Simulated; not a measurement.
# Si2Se2Zr2, PBEsol: a self-consistent calculation at fixed positions

Program: an electronic-structure code (development build), plane waves with its own PAW datasets. The cell is strained, with displaced atoms. It was generated, and needn't be a real material.

## Input

Lengths are in Å, energies in eV and positions fractional. Keys for the starting density, mixing and convergence are left out.

```yaml
crystal:
  lattice:
    - [3.696548, 0.022327, -0.013432]
    - [0.022327, 3.643451, 0.009553]
    - [-0.030986, 0.022037, 8.206658]
  atoms:
    - { symbol: Si, position: [0.01513, 0.938895, 0.015697] }
    - { symbol: Si, position: [0.47944, 0.440722, 0.018351] }
    - { symbol: Se, position: [0.577723, 0.008255, 0.631011] }
    - { symbol: Se, position: [0.95618, 0.496872, 0.374294] }
    - { symbol: Zr, position: [0.535213, 0.006841, 0.240261] }
    - { symbol: Zr, position: [0.947055, 0.534154, 0.7358] }
kpoints:
  mp_grid: { grid: [5, 5, 3], shift: [0.5, 0.0, 0.5] }
magnetization:
  spin_polarized: false
scf:
  occupations: { method: cold, width: 0.0672 }
  lower_state_search: "off"
hamiltonian:
  pseudopotentials: { kind: paw }
  xc: pbesol
basis:
  ecutwfc: 420
```

## Result

- Free energy: -20353.3592 eV per cell, -3392.2265 eV per atom (its zero depends on the PAW datasets)
- Energy extrapolated to zero smearing: -20353.3592 eV per cell
- Valence electrons: 64
- k-points at the start of the run: 38
- Spin: not polarised

Electrons near each atom are the smooth valence density's integral over a sphere (radii in Å: Si 1.40, Se 1.40, Zr 1.40). The spheres may overlap, only waves up to 11 Å⁻¹ are summed, and the values aren't ionic charges.

| Atom | Electrons |
|---|---|
| Si 1 | 3.58 |
| Si 2 | 3.63 |
| Se 3 | 15.35 |
| Se 4 | 15.17 |
| Zr 5 | 10.35 |
| Zr 6 | 10.24 |

Long-wave Fourier components of the smooth valence density, as the integral over the cell of the density times exp(-iG·r), in electrons:

| h k l | d, Å | Re | Im |
|---|---|---|---|
| 0 0 1 | 8.206 | -14.4 | -0.42 |
| 0 0 2 | 4.103 | -12.8 | -3.23 |
| 1 0 0 | 3.696 | 0.69 | 12.8 |
| 0 1 0 | 3.643 | 0.19 | 0.39 |
| 1 0 -1 | 3.380 | 0.65 | -3.74 |
| 1 0 1 | 3.361 | -4.43 | -9.09 |
| 0 1 1 | 3.337 | -0.15 | 4.14 |
| 0 1 -1 | 3.323 | 2.76 | -3.28 |
| 1 0 -2 | 2.756 | -1.65 | -22.4 |
| 1 0 2 | 2.736 | 3.29 | 15.2 |
| 0 0 3 | 2.736 | 17.0 | -1.21 |
| 0 1 2 | 2.732 | -1.07 | -21.0 |
| 0 1 -2 | 2.717 | -0.63 | 19.3 |
| 1 1 0 | 2.611 | -26.4 | 3.48 |

This state isn't known to be the ground state.
